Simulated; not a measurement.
# TlBr, a composed functional: a self-consistent calculation at fixed positions

Program: an electronic-structure code (development build), plane waves with its own PAW datasets. The cell is a known structure type with other elements put in, then strained and with its atoms displaced. It was generated, and needn't be a real material.

## Input

Lengths are in Å, energies in eV and positions fractional. Keys for the starting density, mixing and convergence are left out.

```yaml
crystal:
  lattice:
    - [-0.003467, 3.081817, 3.099001]
    - [3.094001, 0.002337, 3.093197]
    - [3.096412, 3.078423, -7.4e-05]
  atoms:
    - { symbol: Tl, position: [0.986349, 0.006519, 0.9807] }
    - { symbol: Br, position: [0.511859, 0.500642, 0.483934] }
kpoints:
  mp_grid: { grid: [3, 3, 3], shift: [0, 0, 0] }
magnetization:
  spin_polarized: false
scf:
  occupations: { method: fermi_dirac }
hamiltonian:
  pseudopotentials: { kind: paw }
  xc: { exchange: pbesol, correlation: pbesol, exx: { coeff: 0.36 } }
basis:
  ecutwfc: 420
```

## Result

The hybrid ran on the mesh above. Its free energy and density were then corrected to a 5×5×5 mesh, by adding the change that a PBEsol run showed between the two meshes.

- Free energy: -14115.3734 eV per cell, -7057.6867 eV per atom (its zero depends on the PAW datasets)
- Valence electrons: 20
- k-points at the start of the run: 14
- Spin: not polarised

Electrons near each atom are the smooth valence density's integral over a sphere (radii in Å: Tl 1.40, Br 1.40). The spheres may overlap, only waves up to 11 Å⁻¹ are summed, and the values aren't ionic charges.

| Atom | Electrons |
|---|---|
| Tl 1 | 11.23 |
| Br 2 | 6.14 |

Long-wave Fourier components of the smooth valence density, as its integral over the cell times exp(-iG·r), in electrons:

| h k l | d, Å | Re | Im |
|---|---|---|---|
| 1 0 0 | 3.574 | 4.35 | 0.97 |
| 0 0 1 | 3.568 | 4.32 | 0.60 |
| 1 1 1 | 3.568 | 4.26 | 1.25 |
| 0 1 0 | 3.565 | 4.36 | -0.32 |
| 0 1 1 | 3.097 | 10.2 | 0.88 |
| 1 1 0 | 3.096 | 10.2 | 0.07 |
| 1 0 1 | 3.079 | 10.0 | 1.53 |
| 1 0 -1 | 2.192 | 5.70 | -0.37 |
| 1 2 1 | 2.188 | 5.66 | 0.58 |
| 2 1 1 | 2.185 | 5.54 | 1.06 |
| 1 -1 0 | 2.184 | 5.64 | 0.49 |
| 1 1 2 | 2.183 | 5.48 | 1.42 |
| 0 1 -1 | 2.181 | 5.59 | -0.85 |
| 2 1 0 | 1.868 | 2.89 | 0.51 |

This state isn't known to be the ground state.
